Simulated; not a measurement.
# Ni2Cl4, LDA +U: a self-consistent calculation at fixed positions

Program: an electronic-structure code (development build), plane waves with its own PAW datasets. The cell is a known structure type with other elements put in, at an estimated volume. It was generated, and needn't be a real material.

## Input

Lengths are in Å, energies in eV and positions fractional. Keys for the starting density, mixing and convergence are left out.

```yaml
crystal:
  lattice:
    - [5.71326804, 0.0, 0.0]
    - [0.0, 5.71326804, 0.0]
    - [0.0, 0.0, 3.75562633]
  atoms:
    - { symbol: Ni, position: [0.0, 0.0, 0.0], spin: 2.0 }
    - { symbol: Ni, position: [0.5, 0.5, 0.5], spin: -2.0 }
    - { symbol: Cl, position: [0.304, 0.304, 0.0] }
    - { symbol: Cl, position: [0.696, 0.696, 0.0] }
    - { symbol: Cl, position: [0.804, 0.196, 0.5] }
    - { symbol: Cl, position: [0.196, 0.804, 0.5] }
kpoints:
  mp_grid: { grid: [3, 3, 5], shift: [0.5, 0.5, 0.5] }
magnetization:
  spin_polarized: true
scf:
  occupations: { method: gaussian, width: 0.0168 }
hamiltonian:
  pseudopotentials: { kind: paw }
  xc: lda
  hubbard:
    projectors: all-electron-ortho-atomic
    sites: [{ species: Ni, l: d, u_eff: 3.2 }]
basis:
  ecutwfc: 420
```

## Result

- Free energy: -15723.8081 eV per cell, -2620.6347 eV per atom (its zero depends on the PAW datasets)
- Energy extrapolated to zero smearing: -15723.8081 eV per cell
- Valence electrons: 64
- k-points at the start of the run: 12
- Spin: collinear
- Total spin moment of the cell: about 0.0 μB

Electrons near each atom are the smooth valence density's integral over a sphere (radii in Å: Ni 1.38, Cl 1.28). The spheres may overlap, only waves up to 11 Å⁻¹ are summed, and the values aren't ionic charges. The spin moments are the program's own, from other spheres that don't overlap.

| Atom | Electrons | Spin moment, μB |
|---|---|---|
| Ni 1 | 17.17 | 1.49 |
| Ni 2 | 17.17 | -1.49 |
| Cl 3 | 6.18 | -0.05 |
| Cl 4 | 6.18 | -0.05 |
| Cl 5 | 6.18 | 0.05 |
| Cl 6 | 6.18 | 0.05 |

Long-wave Fourier components of the smooth valence density, as its integral over the cell times exp(-iG·r), in electrons:

| h k l | d, Å | Re | Im |
|---|---|---|---|
| 1 1 0 | 4.040 | 32.0 | 0.00 |
| 1 -1 0 | 4.040 | 32.0 | 0.00 |
| 0 1 1 | 3.138 | 22.5 | 0.00 |
| 0 1 -1 | 3.138 | 22.5 | 0.00 |
| 1 0 1 | 3.138 | 22.5 | 0.00 |
| 1 0 -1 | 3.138 | 22.5 | 0.00 |
| 0 2 0 | 2.857 | 16.4 | 0.00 |
| 2 0 0 | 2.857 | 16.4 | 0.00 |
| 1 1 1 | 2.751 | -10.8 | 0.00 |
| 1 1 -1 | 2.751 | -10.8 | 0.00 |
| 1 -1 1 | 2.751 | 10.8 | 0.00 |
| 1 -1 -1 | 2.751 | 10.8 | 0.00 |
| 1 2 0 | 2.555 | 6.31 | 0.00 |
| 1 -2 0 | 2.555 | -6.31 | 0.00 |

This state isn't known to be the ground state.
